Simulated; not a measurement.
# N4Be4Ca2, PBEsol: a self-consistent calculation at fixed positions

Program: an electronic-structure code (development build), plane waves with its own PAW datasets. The cell is a slab in vacuum. It was generated, and needn't be a real material.

## Input

Lengths are in Å, energies in eV and positions fractional. Keys for the starting density, mixing and convergence are left out.

```yaml
crystal:
  lattice:
    - [5.244305, 0.0, 0.0]
    - [-2.259234, -4.729696, 0.0]
    - [0.0, 0.0, 20.71297885]
  atoms:
    - { symbol: "N", position: [0.174402, 0.444681, 0.46551718] }
    - { symbol: "N", position: [0.737996, 0.919369, 0.43307737] }
    - { symbol: "N", position: [0.405271, 0.891889, 0.54534265] }
    - { symbol: "N", position: [0.794735, 0.461524, 0.57537625] }
    - { symbol: Be, position: [0.511203, 0.184728, 0.58962928] }
    - { symbol: Be, position: [0.116829, 0.589932, 0.52394467] }
    - { symbol: Be, position: [0.068776, 0.170301, 0.41037072] }
    - { symbol: Be, position: [0.456916, 0.736667, 0.48324426] }
    - { symbol: Ca, position: [0.961264, 0.053758, 0.55027493] }
    - { symbol: Ca, position: [0.640732, 0.342182, 0.45063619] }
kpoints:
  mp_grid: { grid: [4, 4, 1], shift: [0.5, 0.5, 0.0] }
magnetization:
  spin_polarized: false
scf:
  occupations: { method: fermi_dirac }
  lower_state_search: "off"
hamiltonian:
  pseudopotentials: { kind: paw }
  xc: pbesol
efield:
  axis: 3
  dipole_correction: true
basis:
  ecutwfc: 420
```

## Result

- Free energy: -5465.8459 eV per cell, -546.5846 eV per atom (its zero depends on the PAW datasets)
- Energy extrapolated to zero smearing: -5465.8249 eV per cell
- Valence electrons: 48
- k-points at the start of the run: 8
- Spin: not polarised

Electrons near each atom are the smooth valence density's integral over a sphere (radii in Å: N 1.02, Be 1.31, Ca 1.40). The spheres may overlap, only waves up to 11 Å⁻¹ are summed, and the values aren't ionic charges.

| Atom | Electrons |
|---|---|
| N 1 | 5.03 |
| N 2 | 4.74 |
| N 3 | 4.95 |
| N 4 | 4.73 |
| Be 5 | 2.88 |
| Be 6 | 3.63 |
| Be 7 | 2.33 |
| Be 8 | 3.76 |
| Ca 9 | 8.49 |
| Ca 10 | 8.48 |

Long-wave Fourier components of the smooth valence density, as its integral over the cell times exp(-iG·r), in electrons:

| h k l | d, Å | Re | Im |
|---|---|---|---|
| 0 0 1 | 20.713 | -44.5 | 0.73 |
| 0 0 2 | 10.357 | 34.9 | -1.19 |
| 0 0 3 | 6.904 | -22.0 | 1.20 |
| 0 0 4 | 5.178 | 8.65 | -0.74 |
| 1 0 0 | 4.732 | 1.41 | 8.72 |
| 0 1 0 | 4.730 | 1.57 | -6.21 |
| 1 0 1 | 4.613 | -0.58 | -5.53 |
| 1 0 -1 | 4.613 | -1.95 | -9.70 |
| 0 1 1 | 4.611 | -2.17 | 7.03 |
| 0 1 -1 | 4.611 | -0.65 | 4.39 |
| 1 -1 0 | 4.435 | -2.54 | 3.06 |
| 1 -1 1 | 4.337 | 4.26 | -4.30 |
| 1 -1 -1 | 4.337 | 0.60 | -1.92 |
| 1 0 2 | 4.304 | -0.51 | 0.68 |

This state isn't known to be the ground state.
